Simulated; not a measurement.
# Ir6P4Mg, PBE: a self-consistent calculation at fixed positions

Program: an electronic-structure code (development build), plane waves with its own PAW datasets. The cell is a known structure type with other elements put in, then strained and with its atoms displaced. It was generated, and needn't be a real material.

## Input

Lengths are in Å, energies in eV and positions fractional. Keys for the starting density, mixing and convergence are left out.

```yaml
crystal:
  lattice:
    - [3.616129, 6.325711, -0.026873]
    - [-3.685005, 6.365477, -0.076414]
    - [0.024802, -0.029855, 3.604729]
  atoms:
    - { symbol: Ir, position: [0.139692, 0.598035, 0.390056] }
    - { symbol: Ir, position: [0.618067, 0.154544, 0.492592] }
    - { symbol: Ir, position: [0.184126, 0.22505, 0.408734] }
    - { symbol: Ir, position: [0.493058, 0.946595, 0.043647] }
    - { symbol: Ir, position: [0.948762, 0.521334, 0.92085] }
    - { symbol: Ir, position: [0.50817, 0.559018, 0.987947] }
    - { symbol: P, position: [0.32536, 0.315911, 0.974899] }
    - { symbol: Mg, position: [0.99421, 0.018506, 0.899664] }
    - { symbol: P, position: [0.793722, 0.442232, 0.527352] }
    - { symbol: P, position: [0.418072, 0.778678, 0.461294] }
    - { symbol: P, position: [0.80283, 0.854657, 0.528563] }
kpoints:
  mp_grid: { grid: [3, 3, 5], shift: [0.0, 0.5, 0.5] }
magnetization:
  spin_polarized: false
scf:
  occupations: { method: fermi_dirac }
  lower_state_search: "off"
hamiltonian:
  pseudopotentials: { kind: paw }
  xc: pbe
basis:
  ecutwfc: 420
```

## Result

- Free energy: -76555.6257 eV per cell, -6959.6023 eV per atom (its zero depends on the PAW datasets)
- Energy extrapolated to zero smearing: -76555.5423 eV per cell
- Valence electrons: 132
- k-points at the start of the run: 23
- Spin: not polarised

Electrons near each atom are the smooth valence density's integral over a sphere (radii in Å: Ir 1.40, P 1.39, Mg 1.40). The spheres may overlap, only waves up to 11 Å⁻¹ are summed, and the values aren't ionic charges.

| Atom | Electrons |
|---|---|
| Ir 1 | 16.40 |
| Ir 2 | 16.46 |
| Ir 3 | 16.46 |
| Ir 4 | 16.38 |
| Ir 5 | 16.68 |
| Ir 6 | 16.21 |
| P 7 | 5.73 |
| Mg 8 | 8.82 |
| P 9 | 5.36 |
| P 10 | 5.38 |
| P 11 | 5.97 |

Long-wave Fourier components of the smooth valence density, as its integral over the cell times exp(-iG·r), in electrons:

| h k l | d, Å | Re | Im |
|---|---|---|---|
| 0 1 0 | 6.357 | -9.23 | -5.16 |
| 1 1 0 | 6.345 | -20.6 | 5.17 |
| 1 0 0 | 6.299 | -4.95 | -7.79 |
| 1 2 0 | 3.677 | 0.09 | 7.31 |
| 1 -1 0 | 3.650 | -12.9 | 7.06 |
| 2 1 0 | 3.643 | -12.2 | 12.5 |
| 0 0 1 | 3.604 | 4.10 | -5.90 |
| 0 2 0 | 3.179 | 20.7 | -22.8 |
| 2 2 0 | 3.172 | 10.7 | 7.68 |
| 0 1 -1 | 3.163 | -3.75 | 16.1 |
| 1 1 -1 | 3.156 | -1.41 | -27.7 |
| 2 0 0 | 3.149 | 24.8 | -16.3 |
| 1 0 1 | 3.133 | -19.8 | 11.2 |
| 1 0 -1 | 3.123 | 5.18 | 0.58 |

This state isn't known to be the ground state.
